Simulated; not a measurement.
# Ir5Sb5, r2SCAN: a self-consistent calculation at fixed positions

Program: an electronic-structure code (development build), plane waves with its own PAW datasets. The cell is a slab in vacuum. It was generated, and needn't be a real material.

## Input

Lengths are in Å, energies in eV and positions fractional. Keys for the starting density, mixing and convergence are left out.

```yaml
crystal:
  lattice:
    - [4.24164, 0.0, 0.0]
    - [-2.090731, -3.64668, 0.0]
    - [0.0, 0.0, 28.924012]
  atoms:
    - { symbol: Ir, position: [0.936198, 0.151056, 0.047683] }
    - { symbol: Ir, position: [0.554771, 0.465503, 0.171328] }
    - { symbol: Ir, position: [0.239859, 0.811964, 0.290805] }
    - { symbol: Ir, position: [0.912477, 0.176686, 0.412488] }
    - { symbol: Ir, position: [0.47439, 0.440931, 0.528589] }
    - { symbol: Sb, position: [0.53397, 0.427434, 0.078256] }
    - { symbol: Sb, position: [0.249514, 0.781569, 0.196055] }
    - { symbol: Sb, position: [0.874546, 0.128304, 0.317839] }
    - { symbol: Sb, position: [0.544626, 0.478702, 0.440289] }
    - { symbol: Sb, position: [0.247058, 0.823424, 0.565275] }
kpoints:
  mp_grid: { grid: [5, 5, 1], shift: [0.5, 0.0, 0.0] }
magnetization:
  spin_polarized: false
scf:
  occupations: { method: fermi_dirac }
  lower_state_search: "off"
hamiltonian:
  pseudopotentials: { kind: paw }
  xc: r2scan
basis:
  ecutwfc: 500
```

## Result

- Free energy: -92233.7954 eV per cell, -9223.3795 eV per atom (its zero depends on the PAW datasets)
- Energy extrapolated to zero smearing: -92233.6953 eV per cell
- Valence electrons: 160
- k-points at the start of the run: 13
- Spin: not polarised

Electrons near each atom are the smooth valence density's integral over a sphere (radii in Å: Ir 1.40, Sb 1.40). The spheres may overlap, only waves up to 11 Å⁻¹ are summed, and the values aren't ionic charges.

| Atom | Electrons |
|---|---|
| Ir 1 | 15.93 |
| Ir 2 | 16.07 |
| Ir 3 | 16.00 |
| Ir 4 | 16.00 |
| Ir 5 | 15.99 |
| Sb 6 | 13.25 |
| Sb 7 | 13.31 |
| Sb 8 | 13.25 |
| Sb 9 | 13.31 |
| Sb 10 | 13.14 |

Long-wave Fourier components of the smooth valence density, as the integral over the cell of the density times exp(-iG·r), in electrons:

| h k l | d, Å | Re | Im |
|---|---|---|---|
| 0 0 1 | 28.924 | -26.7 | -76.1 |
| 0 0 2 | 14.462 | 20.9 | -17.1 |
| 0 0 3 | 9.641 | -15.3 | -9.39 |
| 0 0 4 | 7.231 | 5.92 | -23.6 |
| 0 0 5 | 5.785 | 2.06 | -1.94 |
| 0 0 6 | 4.821 | -10.2 | -20.8 |
| 0 0 7 | 4.132 | 19.3 | -23.3 |
| 1 0 0 | 3.680 | -13.3 | -7.22 |
| 1 -1 0 | 3.654 | 10.5 | 2.44 |
| 1 0 1 | 3.650 | 5.09 | 8.38 |
| 1 0 -1 | 3.650 | 4.89 | 7.84 |
| 0 1 0 | 3.647 | -11.6 | -10.1 |
| 1 -1 1 | 3.625 | 7.15 | 1.52 |
| 1 -1 -1 | 3.625 | -1.35 | -2.67 |

This state isn't known to be the ground state.
